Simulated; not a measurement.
# Cu3P2O8, r2SCAN: a self-consistent calculation at fixed positions

Program: an electronic-structure code (development build), plane waves with its own PAW datasets. The cell is a slab in vacuum. It was generated, and needn't be a real material.

## Input

Lengths are in Å, energies in eV and positions fractional. Keys for the starting density, mixing and convergence are left out.

```yaml
crystal:
  lattice:
    - [6.287316, 0.0, 0.0]
    - [0.2445, 4.795289, 0.0]
    - [0.0, 0.0, 12.001173]
  atoms:
    - { symbol: Cu, position: [0.107418, 0.198992, 0.193738] }
    - { symbol: Cu, position: [0.468979, 0.590203, 0.290575] }
    - { symbol: Cu, position: [0.744696, 0.800132, 0.099694] }
    - { symbol: P, position: [0.928407, 0.678752, 0.331033] }
    - { symbol: P, position: [0.281292, 0.71408, 0.055954] }
    - { symbol: O, position: [0.514593, 0.174019, 0.324543] }
    - { symbol: O, position: [0.700562, 0.21294, 0.061117] }
    - { symbol: O, position: [0.209682, 0.38831, 0.061555] }
    - { symbol: O, position: [0.00702, 0.012724, 0.329499] }
    - { symbol: O, position: [0.157439, 0.525588, 0.283581] }
    - { symbol: O, position: [0.046946, 0.876178, 0.105289] }
    - { symbol: O, position: [0.772251, 0.641162, 0.249878] }
    - { symbol: O, position: [0.446525, 0.757617, 0.131396] }
kpoints:
  mp_grid: { grid: [3, 4, 1], shift: [0.0, 0.5, 0.0] }
magnetization:
  spin_polarized: false
scf:
  occupations: { method: fermi_dirac }
  lower_state_search: "off"
hamiltonian:
  pseudopotentials: { kind: paw }
  xc: r2scan
basis:
  ecutwfc: 500
```

## Result

- Free energy: -25944.9372 eV per cell, -1995.7644 eV per atom (its zero depends on the PAW datasets)
- Energy extrapolated to zero smearing: -25944.6784 eV per cell
- Valence electrons: 115
- k-points at the start of the run: 6
- Spin: not polarised

Electrons near each atom are the smooth valence density's integral over a sphere (radii in Å: Cu 1.40, P 1.39, O 0.95). The spheres may overlap, only waves up to 11 Å⁻¹ are summed, and the values aren't ionic charges.

| Atom | Electrons |
|---|---|
| Cu 1 | 18.85 |
| Cu 2 | 18.46 |
| Cu 3 | 18.71 |
| P 4 | 7.67 |
| P 5 | 7.68 |
| O 6 | 5.31 |
| O 7 | 5.30 |
| O 8 | 5.72 |
| O 9 | 5.66 |
| O 10 | 5.77 |
| O 11 | 5.73 |
| O 12 | 6.08 |
| O 13 | 6.08 |

Long-wave Fourier components of the smooth valence density, as its integral over the cell times exp(-iG·r), in electrons:

| h k l | d, Å | Re | Im |
|---|---|---|---|
| 0 0 1 | 12.001 | 31.7 | -86.3 |
| 1 0 0 | 6.279 | 2.19 | -1.31 |
| 0 0 2 | 6.001 | -30.1 | -25.8 |
| 1 0 1 | 5.564 | 1.59 | 4.07 |
| 1 0 -1 | 5.564 | 10.1 | 6.78 |
| 0 1 0 | 4.795 | -5.13 | 14.5 |
| 0 1 1 | 4.453 | 16.7 | 14.0 |
| 0 1 -1 | 4.453 | -2.06 | 0.01 |
| 1 0 2 | 4.338 | 6.83 | -0.17 |
| 1 0 -2 | 4.338 | -5.20 | 22.6 |
| 0 0 3 | 4.000 | 7.26 | -4.72 |
| 1 1 0 | 3.908 | -2.55 | -5.42 |
| 0 1 2 | 3.746 | 18.4 | -10.5 |
| 0 1 -2 | 3.746 | 5.51 | 14.5 |

This state isn't known to be the ground state.
